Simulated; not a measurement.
# Fe2Se7Sc4, PBE +U: a self-consistent calculation at fixed positions

Program: an electronic-structure code (development build), plane waves with its own PAW datasets. The cell is a crystal's, with a point defect. It was generated, and needn't be a real material.

## Input

Lengths are in Å, energies in eV and positions fractional. Keys for the starting density, mixing and convergence are left out.

```yaml
crystal:
  lattice:
    - [-0.167686, 5.378946, 5.369074]
    - [5.325621, -0.017608, 5.218996]
    - [5.420017, 5.323264, -0.112005]
  atoms:
    - { symbol: Fe, position: [0.008333, 0.990954, 0.003709], spin: 4.0 }
    - { symbol: Fe, position: [0.245665, 0.263775, 0.243697], spin: -4.0 }
    - { symbol: Se, position: [0.42313, 0.859183, 0.861802] }
    - { symbol: Se, position: [0.385162, 0.392936, 0.834211] }
    - { symbol: Se, position: [0.850042, 0.408772, 0.879606] }
    - { symbol: Se, position: [0.849219, 0.401821, 0.373938] }
    - { symbol: Se, position: [0.874247, 0.857836, 0.862565] }
    - { symbol: Se, position: [0.386112, 0.847805, 0.371773] }
    - { symbol: Se, position: [0.882523, 0.870226, 0.388329] }
    - { symbol: Sc, position: [0.643479, 0.623339, 0.620006] }
    - { symbol: Sc, position: [0.11518, 0.628735, 0.624921] }
    - { symbol: Sc, position: [0.626354, 0.639421, 0.108784] }
    - { symbol: Sc, position: [0.618879, 0.120997, 0.629466] }
kpoints:
  mp_grid: { grid: [3, 3, 3], shift: [0.0, 0.0, 0.5] }
magnetization:
  spin_polarized: true
scf:
  occupations: { method: gaussian, width: 0.0164 }
hamiltonian:
  pseudopotentials: { kind: paw }
  xc: pbe
  hubbard: { projectors: atomic, sites: [{ species: Fe, l: d, u_eff: 5.22 }] }
total_charge: -1
basis:
  ecutwfc: 420
```

## Result

- Free energy: -55788.0339 eV per cell, -4291.3872 eV per atom (its zero depends on the PAW datasets)
- Energy extrapolated to zero smearing: -55788.0339 eV per cell
- Valence electrons: 189
- k-points at the start of the run: 14
- Spin: collinear
- Total spin moment of the cell: about -1.0 μB

Electrons near each atom are the smooth valence density's integral over a sphere (radii in Å: Fe 1.40, Se 1.40, Sc 1.40). The spheres may overlap, only waves up to 11 Å⁻¹ are summed, and the values aren't ionic charges. The spin moments are the program's own, from other spheres that don't overlap.

| Atom | Electrons | Spin moment, μB |
|---|---|---|
| Fe 1 | 15.34 | 2.67 |
| Fe 2 | 15.18 | -2.81 |
| Se 3 | 15.36 | -0.01 |
| Se 4 | 15.25 | 0.00 |
| Se 5 | 15.31 | -0.01 |
| Se 6 | 15.24 | 0.00 |
| Se 7 | 15.28 | -0.02 |
| Se 8 | 15.21 | 0.00 |
| Se 9 | 15.29 | -0.01 |
| Sc 10 | 9.83 | -0.01 |
| Sc 11 | 9.77 | -0.06 |
| Sc 12 | 9.90 | -0.05 |
| Sc 13 | 9.71 | -0.07 |

Long-wave Fourier components of the smooth valence density, as its integral over the cell times exp(-iG·r), in electrons:

| h k l | d, Å | Re | Im |
|---|---|---|---|
| 1 0 0 | 6.364 | 6.07 | 16.7 |
| 0 0 1 | 6.277 | 7.96 | 13.4 |
| 0 1 0 | 6.133 | 2.28 | 19.9 |
| 1 1 1 | 6.107 | -14.6 | 3.22 |
| 0 1 1 | 5.452 | -2.22 | -12.9 |
| 1 0 1 | 5.359 | -4.18 | -15.4 |
| 1 1 0 | 5.345 | -3.86 | -13.1 |
| 1 0 -1 | 3.913 | 14.6 | 5.86 |
| 1 -1 0 | 3.848 | 15.8 | -3.40 |
| 2 1 1 | 3.797 | 39.5 | 0.94 |
| 1 1 2 | 3.797 | 39.2 | -5.64 |
| 0 1 -1 | 3.772 | 14.1 | 2.01 |
| 1 2 1 | 3.728 | 39.1 | -8.62 |
| 1 -1 -1 | 3.336 | 26.2 | 11.1 |

This state isn't known to be the ground state.
